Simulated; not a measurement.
# SnPd2, r2SCAN: a self-consistent calculation at fixed positions

Program: an electronic-structure code (development build), plane waves with its own PAW datasets. The cell is a known structure type with other elements put in, at an estimated volume. It was generated, and needn't be a real material.

## Input

Lengths are in Å, energies in eV and positions fractional. Keys for the starting density, mixing and convergence are left out.

```yaml
crystal:
  lattice:
    - [1.71227385, 2.96574308, 0.0]
    - [-1.71227385, 2.96574308, 0.0]
    - [0.0, 0.0, 5.51378312]
  atoms:
    - { symbol: Sn, position: [0.0, 0.0, 0.0] }
    - { symbol: Pd, position: [0.3333, 0.3334, 0.249] }
    - { symbol: Pd, position: [0.6667, 0.6666, 0.751] }
kpoints:
  mp_grid: { grid: [6, 6, 3], shift: [0.0, 0.0, 0.5] }
magnetization:
  spin_polarized: false
scf:
  occupations: { method: methfessel_paxton, width: 0.2833 }
  lower_state_search: "off"
hamiltonian:
  pseudopotentials: { kind: paw }
  xc: r2scan
basis:
  ecutwfc: 500
```

## Result

- Free energy: -20008.8771 eV per cell, -6669.6257 eV per atom (its zero depends on the PAW datasets)
- Energy extrapolated to zero smearing: -20008.8761 eV per cell
- Valence electrons: 50
- k-points at the start of the run: 34
- Spin: not polarised

Electrons near each atom are the smooth valence density's integral over a sphere (radii in Å: Sn 1.40, Pd 1.40). The spheres may overlap, only waves up to 11 Å⁻¹ are summed, and the values aren't ionic charges.

| Atom | Electrons |
|---|---|
| Sn 1 | 13.06 |
| Pd 2 | 17.57 |
| Pd 3 | 17.57 |

Long-wave Fourier components of the smooth valence density, as its integral over the cell times exp(-iG·r), in electrons:

| h k l | d, Å | Re | Im |
|---|---|---|---|
| 0 0 1 | 5.514 | 11.8 | 0.00 |
| 0 1 0 | 2.966 | -3.49 | 0.00 |
| 1 0 0 | 2.966 | -3.48 | 0.00 |
| 1 1 0 | 2.966 | -3.48 | 0.00 |
| 0 0 2 | 2.757 | -14.2 | 0.00 |
| 0 1 1 | 2.612 | -10.9 | 0.00 |
| 0 1 -1 | 2.612 | 24.9 | 0.00 |
| 1 0 1 | 2.612 | -10.9 | 0.00 |
| 1 0 -1 | 2.612 | 24.9 | 0.00 |
| 1 1 1 | 2.612 | 24.9 | 0.00 |
| 1 1 -1 | 2.612 | -10.9 | 0.00 |
| 0 1 2 | 2.019 | 12.5 | 0.00 |
| 0 1 -2 | 2.019 | 13.1 | 0.00 |
| 1 0 2 | 2.019 | 12.5 | 0.00 |

This state isn't known to be the ground state.
